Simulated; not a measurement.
# Ni4Sc2, PBE: a self-consistent calculation at fixed positions

Program: an electronic-structure code (development build), plane waves with its own PAW datasets. The cell is a known structure type with other elements put in, then strained and with its atoms displaced. It was generated, and needn't be a real material.

## Input

Lengths are in Å, energies in eV and positions fractional. Keys for the starting density, mixing and convergence are left out.

```yaml
crystal:
  lattice:
    - [-0.017157, 3.390065, 3.46649]
    - [3.434889, -0.038942, 3.488275]
    - [3.354964, 3.331925, 0.040983]
  atoms:
    - { symbol: Ni, position: [0.603831, 0.621672, 0.639095] }
    - { symbol: Ni, position: [0.12072, 0.621289, 0.635968] }
    - { symbol: Ni, position: [0.604078, 0.623092, 0.151483] }
    - { symbol: Ni, position: [0.60526, 0.10602, 0.652718] }
    - { symbol: Sc, position: [0.997465, 0.03042, 0.986448] }
    - { symbol: Sc, position: [0.242848, 0.266715, 0.25255] }
kpoints:
  mp_grid: { grid: [5, 5, 5], shift: [0.0, 0.5, 0.0] }
magnetization:
  spin_polarized: false
scf:
  occupations: { method: fermi_dirac }
  lower_state_search: "off"
hamiltonian:
  pseudopotentials: { kind: paw }
  xc: pbe
basis:
  ecutwfc: 420
```

## Result

- Free energy: -27633.4775 eV per cell, -4605.5796 eV per atom (its zero depends on the PAW datasets)
- Energy extrapolated to zero smearing: -27633.4039 eV per cell
- Valence electrons: 94
- k-points at the start of the run: 63
- Spin: not polarised

Electrons near each atom are the smooth valence density's integral over a sphere (radii in Å: Ni 1.38, Sc 1.40). The spheres may overlap, only waves up to 11 Å⁻¹ are summed, and the values aren't ionic charges.

| Atom | Electrons |
|---|---|
| Ni 1 | 18.03 |
| Ni 2 | 18.02 |
| Ni 3 | 18.05 |
| Ni 4 | 18.01 |
| Sc 5 | 9.71 |
| Sc 6 | 9.73 |

Long-wave Fourier components of the smooth valence density, as the integral over the cell of the density times exp(-iG·r), in electrons:

| h k l | d, Å | Re | Im |
|---|---|---|---|
| 0 1 0 | 3.995 | -14.2 | 13.1 |
| 1 0 0 | 3.962 | -17.0 | 9.75 |
| 1 1 1 | 3.934 | -13.6 | -14.1 |
| 0 0 1 | 3.872 | -12.0 | 16.1 |
| 1 1 0 | 3.456 | -0.03 | -0.94 |
| 0 1 1 | 3.402 | 1.39 | -0.04 |
| 1 0 1 | 3.379 | 0.99 | 0.51 |
| 1 2 1 | 2.447 | 10.3 | -5.77 |
| 1 -1 0 | 2.433 | 9.97 | 4.52 |
| 2 1 1 | 2.424 | 10.2 | 0.60 |
| 0 1 -1 | 2.409 | 10.5 | -5.04 |
| 1 0 -1 | 2.403 | 9.88 | 1.44 |
| 1 1 2 | 2.364 | 10.0 | -0.25 |
| 1 2 0 | 2.090 | 14.7 | 22.0 |

This state isn't known to be the ground state. Spin polarisation was switched off, and a magnetic state may lie much lower.
